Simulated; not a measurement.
# Mg3Tm3Ga3, PBE: a self-consistent calculation at fixed positions

Program: an electronic-structure code (development build), plane waves with its own PAW datasets. The cell is a slab in vacuum. It was generated, and needn't be a real material.

## Input

Lengths are in Å, energies in eV and positions fractional. Keys for the starting density, mixing and convergence are left out.

```yaml
crystal:
  lattice:
    - [7.105892, 0.0, 0.0]
    - [-0.05841, 4.409375, 0.0]
    - [0.0, 0.0, 13.346554]
  atoms:
    - { symbol: Mg, position: [0.808736, 0.479956, 0.05378] }
    - { symbol: Mg, position: [0.347579, 0.516983, 0.262662] }
    - { symbol: Mg, position: [0.670494, 0.548861, 0.408697] }
    - { symbol: Tm, position: [0.679013, 0.01414, 0.226735] }
    - { symbol: Tm, position: [0.159426, 4.3e-05, 0.132092] }
    - { symbol: Tm, position: [0.01058, 0.059945, 0.40943] }
    - { symbol: Ga, position: [0.935975, 0.594612, 0.254168] }
    - { symbol: Ga, position: [0.43387, 0.561174, 0.09418] }
    - { symbol: Ga, position: [0.436135, 0.049133, 0.404484] }
kpoints:
  mp_grid: { grid: [3, 4, 1], shift: [0.0, 0.0, 0.0] }
magnetization:
  spin_polarized: false
scf:
  occupations: { method: fermi_dirac }
  lower_state_search: "off"
hamiltonian:
  pseudopotentials: { kind: paw }
  xc: pbe
basis:
  ecutwfc: 420
```

## Result

- Free energy: -55853.2796 eV per cell, -6205.9200 eV per atom (its zero depends on the PAW datasets)
- Energy extrapolated to zero smearing: -55852.6845 eV per cell
- Valence electrons: 138
- k-points at the start of the run: 7
- Spin: not polarised

Electrons near each atom are the smooth valence density's integral over a sphere (radii in Å: Mg 1.40, Tm 1.40, Ga 1.40). The spheres may overlap, only waves up to 11 Å⁻¹ are summed, and the values aren't ionic charges.

| Atom | Electrons |
|---|---|
| Mg 1 | 8.81 |
| Mg 2 | 9.14 |
| Mg 3 | 8.96 |
| Tm 4 | 20.96 |
| Tm 5 | 20.86 |
| Tm 6 | 20.84 |
| Ga 7 | 12.17 |
| Ga 8 | 12.01 |
| Ga 9 | 11.91 |

Long-wave Fourier components of the smooth valence density, as the integral over the cell of the density times exp(-iG·r), in electrons:

| h k l | d, Å | Re | Im |
|---|---|---|---|
| 0 0 1 | 13.347 | -0.49 | -96.1 |
| 1 0 0 | 7.105 | 5.69 | 4.06 |
| 0 0 2 | 6.673 | -14.6 | -3.07 |
| 1 0 1 | 6.272 | -0.29 | -9.10 |
| 1 0 -1 | 6.272 | -8.29 | -3.40 |
| 1 0 2 | 4.864 | -8.49 | -3.84 |
| 1 0 -2 | 4.864 | 13.8 | -11.1 |
| 0 0 3 | 4.449 | -11.7 | -30.5 |
| 0 1 0 | 4.409 | 22.1 | 0.66 |
| 0 1 1 | 4.187 | -13.0 | -9.35 |
| 0 1 -1 | 4.187 | -19.0 | 25.7 |
| 1 0 3 | 3.771 | -18.9 | 2.97 |
| 1 0 -3 | 3.771 | 15.7 | 14.4 |
| 1 -1 0 | 3.769 | 16.8 | -7.42 |

This state isn't known to be the ground state. Spin polarisation was switched off, and a magnetic state may lie much lower.
